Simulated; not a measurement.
# O2LiCr, r2SCANh: a self-consistent calculation at fixed positions

Program: an electronic-structure code (development build), plane waves with its own PAW datasets. The cell matches entry 1532839 of the Crystallography Open Database, at 1.030 times its volume per atom.

## Input

Lengths are in Å, energies in eV and positions fractional. Keys for the starting density, mixing and convergence are left out.

```yaml
crystal:
  lattice:
    - [2.930099, 0.0, 0.0]
    - [-1.46505, 2.53754, 0.0]
    - [0.0, -1.69169, 4.858621]
  atoms:
    - { symbol: O, position: [0.2416, 0.4832, 0.7248] }
    - { symbol: O, position: [0.7584, 0.5168, 0.2752] }
    - { symbol: Li, position: [0.0, 0.0, 0.0] }
    - { symbol: Cr, position: [0.5, 0.0, 0.5], spin: 3.0 }
kpoints:
  mp_grid: { grid: [4, 5, 2], shift: [0, 0, 0] }
magnetization:
  spin_polarized: true
scf:
  occupations: { method: fermi_dirac }
hamiltonian:
  pseudopotentials: { kind: paw }
  xc: r2scanh
basis:
  ecutwfc: 500
```

## Result

The hybrid ran on the mesh above. Its free energy and density were then corrected to a 7×7×4 mesh, by adding the change that an r2SCAN run showed between the two meshes.

- Free energy: -4728.5852 eV per cell, -1182.1463 eV per atom (its zero depends on the PAW datasets)
- Valence electrons: 29
- Spin: collinear
- Total spin moment of the cell: about 3.0 μB

Electrons near each atom are the smooth valence density's integral over a sphere (radii in Å: O 0.95, Li 1.40, Cr 1.40). The spheres may overlap, only waves up to 11 Å⁻¹ are summed, and the values aren't ionic charges. The spin moments are the program's own, from other spheres that don't overlap.

| Atom | Electrons | Spin moment, μB |
|---|---|---|
| O 1 | 5.79 | 0.04 |
| O 2 | 5.79 | 0.04 |
| Li 3 | 3.19 | 0.00 |
| Cr 4 | 13.98 | 2.48 |

Long-wave Fourier components of the smooth valence density, as its integral over the cell times exp(-iG·r), in electrons:

| h k l | d, Å | Re | Im |
|---|---|---|---|
| 0 0 1 | 4.859 | -11.0 | 0.00 |
| 1 0 0 | 2.500 | -6.05 | 0.00 |
| 0 1 -1 | 2.500 | -6.05 | 0.00 |
| 1 -1 0 | 2.500 | -6.05 | 0.00 |
| 0 0 2 | 2.429 | 2.37 | 0.00 |
| 1 0 -1 | 2.396 | 1.99 | 0.00 |
| 1 -1 1 | 2.396 | 1.99 | 0.00 |
| 0 1 0 | 2.396 | 1.99 | 0.00 |
| 1 0 1 | 2.082 | 14.7 | 0.00 |
| 1 -1 -1 | 2.082 | 14.7 | 0.00 |
| 0 1 -2 | 2.082 | 14.7 | 0.00 |
| 1 0 -2 | 1.914 | -3.38 | 0.00 |
| 1 -1 2 | 1.914 | -3.38 | 0.00 |
| 0 1 1 | 1.914 | -3.38 | 0.00 |

This state isn't known to be the ground state. A hybrid can settle in a wrong state on a partly filled d or f shell, so these values are doubtful.
